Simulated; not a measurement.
# Cs2SnCl6, PBE: a self-consistent calculation at fixed positions

Program: an electronic-structure code (development build), plane waves with its own PAW datasets. The cell matches entry 1010400 of the Crystallography Open Database, at 1.005 times its volume per atom.

## Input

Lengths are in Å, energies in eV and positions fractional. Keys for the starting density, mixing and convergence are left out.

```yaml
crystal:
  lattice:
    - [0.0, 5.182718, 5.182718]
    - [5.182718, 0.0, 5.182718]
    - [5.182718, 5.182718, 0.0]
  atoms:
    - { symbol: Cs, position: [0.25, 0.25, 0.25] }
    - { symbol: Cs, position: [0.75, 0.75, 0.75] }
    - { symbol: Sn, position: [0.0, 0.0, 0.0] }
    - { symbol: Cl, position: [0.76, 0.24, 0.24] }
    - { symbol: Cl, position: [0.24, 0.76, 0.24] }
    - { symbol: Cl, position: [0.24, 0.76, 0.76] }
    - { symbol: Cl, position: [0.76, 0.24, 0.76] }
    - { symbol: Cl, position: [0.24, 0.24, 0.76] }
    - { symbol: Cl, position: [0.76, 0.76, 0.24] }
kpoints:
  mp_grid: { grid: [3, 3, 3], shift: [0.0, 0.0, 0.0] }
magnetization:
  spin_polarized: false
scf:
  occupations: { method: fermi_dirac, width: 0.0142 }
  lower_state_search: "off"
hamiltonian:
  pseudopotentials: { kind: paw }
  xc: pbe
basis:
  ecutwfc: 420
```

## Result

- Free energy: -23856.4043 eV per cell, -2650.7116 eV per atom (its zero depends on the PAW datasets)
- Energy extrapolated to zero smearing: -23856.4043 eV per cell
- Valence electrons: 74
- k-points at the start of the run: 4
- Spin: not polarised

Electrons near each atom are the smooth valence density's integral over a sphere (radii in Å: Cs 1.40, Sn 1.40, Cl 1.28). The spheres may overlap, only waves up to 11 Å⁻¹ are summed, and the values aren't ionic charges.

| Atom | Electrons |
|---|---|
| Cs 1 | 6.69 |
| Cs 2 | 6.69 |
| Sn 3 | 12.18 |
| Cl 4 | 6.20 |
| Cl 5 | 6.20 |
| Cl 6 | 6.20 |
| Cl 7 | 6.20 |
| Cl 8 | 6.20 |
| Cl 9 | 6.20 |

Long-wave Fourier components of the smooth valence density, as its integral over the cell times exp(-iG·r), in electrons:

| h k l | d, Å | Re | Im |
|---|---|---|---|
| 0 0 1 | 5.984 | 13.9 | 0.00 |
| 0 1 0 | 5.984 | 13.9 | 0.00 |
| 1 0 0 | 5.984 | 13.9 | 0.00 |
| 1 1 1 | 5.984 | 13.9 | 0.00 |
| 0 1 1 | 5.183 | 10.4 | 0.00 |
| 1 0 1 | 5.183 | 10.4 | 0.00 |
| 1 1 0 | 5.183 | 10.4 | 0.00 |
| 1 2 1 | 3.665 | 8.81 | 0.00 |
| 2 1 1 | 3.665 | 8.81 | 0.00 |
| 0 1 -1 | 3.665 | 8.81 | 0.00 |
| 1 0 -1 | 3.665 | 8.81 | 0.00 |
| 1 1 2 | 3.665 | 8.81 | 0.00 |
| 1 -1 0 | 3.665 | 8.81 | 0.00 |
| 0 1 2 | 3.125 | 7.81 | 0.00 |

This state isn't known to be the ground state.
